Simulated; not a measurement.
# O6HfSm2H6, PBE: a self-consistent calculation at fixed positions

Program: an electronic-structure code (development build), plane waves with its own PAW datasets. The cell is a known structure type with other elements put in, then strained and with its atoms displaced. It was generated, and needn't be a real material.

## Input

Lengths are in Å, energies in eV and positions fractional. Keys for the starting density, mixing and convergence are left out.

```yaml
crystal:
  lattice:
    - [3.081614, 1.763941, 4.855112]
    - [-3.05932, 1.770156, 4.838711]
    - [0.016529, -3.550245, 4.852819]
  atoms:
    - { symbol: O, position: [0.571359, 0.880579, 0.295607] }
    - { symbol: O, position: [0.276347, 0.582236, 0.870641] }
    - { symbol: O, position: [0.878566, 0.301621, 0.577198] }
    - { symbol: O, position: [0.438735, 0.131838, 0.680334] }
    - { symbol: O, position: [0.715649, 0.384974, 0.148106] }
    - { symbol: O, position: [0.121339, 0.708354, 0.42554] }
    - { symbol: Hf, position: [0.509416, 0.492147, 0.516189] }
    - { symbol: Sm, position: [0.806535, 0.848891, 0.812112] }
    - { symbol: Sm, position: [0.167528, 0.152396, 0.170555] }
    - { symbol: H, position: [0.658135, 0.928714, 0.363008] }
    - { symbol: H, position: [0.38169, 0.652666, 0.916831] }
    - { symbol: H, position: [0.951058, 0.37984, 0.635416] }
    - { symbol: H, position: [0.362201, 0.041407, 0.624964] }
    - { symbol: H, position: [0.648201, 0.335536, 0.069653] }
    - { symbol: H, position: [0.071932, 0.643733, 0.333818] }
kpoints:
  mp_grid: { grid: [4, 4, 4], shift: [0.5, 0.5, 0.5] }
magnetization:
  spin_polarized: false
scf:
  occupations: { method: fermi_dirac }
  lower_state_search: "off"
hamiltonian:
  pseudopotentials: { kind: paw }
  xc: pbe
basis:
  ecutwfc: 420
```

## Result

- Free energy: -35708.8129 eV per cell, -2380.5875 eV per atom (its zero depends on the PAW datasets)
- Energy extrapolated to zero smearing: -35708.0773 eV per cell
- Valence electrons: 100
- k-points at the start of the run: 32
- Spin: not polarised

Electrons near each atom are the smooth valence density's integral over a sphere (radii in Å: O 0.95, Hf 1.40, Sm 1.40, H 0.66). The spheres may overlap, only waves up to 11 Å⁻¹ are summed, and the values aren't ionic charges.

| Atom | Electrons |
|---|---|
| O 1 | 5.85 |
| O 2 | 5.78 |
| O 3 | 5.85 |
| O 4 | 5.83 |
| O 5 | 5.88 |
| O 6 | 5.84 |
| Hf 7 | 24.34 |
| Sm 8 | 13.86 |
| Sm 9 | 13.83 |
| H 10 | 1.00 |
| H 11 | 0.80 |
| H 12 | 0.94 |
| H 13 | 0.80 |
| H 14 | 1.09 |
| H 15 | 0.96 |

Long-wave Fourier components of the smooth valence density, as its integral over the cell times exp(-iG·r), in electrons:

| h k l | d, Å | Re | Im |
|---|---|---|---|
| 0 0 1 | 4.998 | -18.2 | 2.16 |
| 1 0 0 | 4.996 | -16.2 | 2.46 |
| 0 1 0 | 4.989 | -12.2 | -2.04 |
| 1 1 1 | 4.849 | -42.2 | -0.89 |
| 1 0 1 | 4.307 | 9.78 | -5.20 |
| 1 1 0 | 4.288 | 11.8 | 0.36 |
| 0 1 1 | 4.283 | 10.7 | -2.32 |
| 0 1 -1 | 3.073 | 23.1 | 2.53 |
| 1 -1 0 | 3.070 | 18.5 | -0.30 |
| 1 0 -1 | 3.067 | 22.6 | 0.78 |
| 2 1 1 | 3.006 | 9.75 | -3.14 |
| 1 1 2 | 3.005 | 7.06 | -4.19 |
| 1 2 1 | 2.995 | 5.22 | -3.13 |
| 1 -1 1 | 2.620 | -6.45 | 5.73 |

This state isn't known to be the ground state.
